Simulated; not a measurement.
# Eu2CdPb, a composed functional: a self-consistent calculation at fixed positions

Program: an electronic-structure code (development build), plane waves with its own PAW datasets. The cell is a known structure type with other elements put in, then strained and with its atoms displaced. It was generated, and needn't be a real material.

## Input

Lengths are in Å, energies in eV and positions fractional. Keys for the starting density, mixing and convergence are left out.

```yaml
crystal:
  lattice:
    - [0.047491, 4.096687, 4.035074]
    - [4.000597, 0.038898, 4.043667]
    - [4.000394, 4.105078, 0.0391]
  atoms:
    - { symbol: Eu, position: [0.474225, 0.547264, 0.478725] }
    - { symbol: Cd, position: [0.700937, 0.792775, 0.738247] }
    - { symbol: Pb, position: [0.014777, 0.020436, 0.031218] }
    - { symbol: Eu, position: [0.292272, 0.273998, 0.22337] }
kpoints:
  mp_grid: { grid: [4, 4, 4], shift: [0.5, 0.0, 0.5] }
magnetization:
  spin_polarized: false
scf:
  occupations: { method: gaussian, width: 0.0171 }
  lower_state_search: "off"
hamiltonian:
  pseudopotentials: { kind: paw }
  xc: { exchange: { slater: 0.33, pbe: 0.67 }, correlation: lda }
basis:
  ecutwfc: 420
```

## Result

- Free energy: -37601.4233 eV per cell, -9400.3558 eV per atom (its zero depends on the PAW datasets)
- Energy extrapolated to zero smearing: -37601.4207 eV per cell
- Valence electrons: 68
- k-points at the start of the run: 32
- Spin: not polarised

Electrons near each atom are the smooth valence density's integral over a sphere (radii in Å: Eu 1.40, Cd 1.40, Pb 1.40). The spheres may overlap, only waves up to 11 Å⁻¹ are summed, and the values aren't ionic charges.

| Atom | Electrons |
|---|---|
| Eu 1 | 14.79 |
| Cd 2 | 18.71 |
| Pb 3 | 12.06 |
| Eu 4 | 14.81 |

Long-wave Fourier components of the smooth valence density, as its integral over the cell times exp(-iG·r), in electrons:

| h k l | d, Å | Re | Im |
|---|---|---|---|
| 1 1 1 | 4.696 | 1.85 | -8.43 |
| 0 1 0 | 4.637 | 0.67 | 5.81 |
| 0 0 1 | 4.636 | -1.46 | 0.18 |
| 1 0 0 | 4.622 | -10.7 | 0.44 |
| 1 0 1 | 4.081 | -5.90 | -3.97 |
| 1 1 0 | 4.019 | -5.46 | 0.51 |
| 0 1 1 | 3.976 | -6.52 | -2.16 |
| 2 1 1 | 2.874 | 35.4 | -1.21 |
| 1 1 2 | 2.865 | 37.0 | -1.18 |
| 0 1 -1 | 2.853 | 36.5 | -10.6 |
| 1 2 1 | 2.844 | 36.0 | -11.9 |
| 1 -1 0 | 2.832 | 35.2 | 10.3 |
| 1 0 -1 | 2.810 | 36.9 | 0.12 |
| 2 1 2 | 2.467 | -11.4 | -3.46 |

A later search on this cell and these settings reached a state 1.8 meV per atom lower, so the state above isn't the ground state.
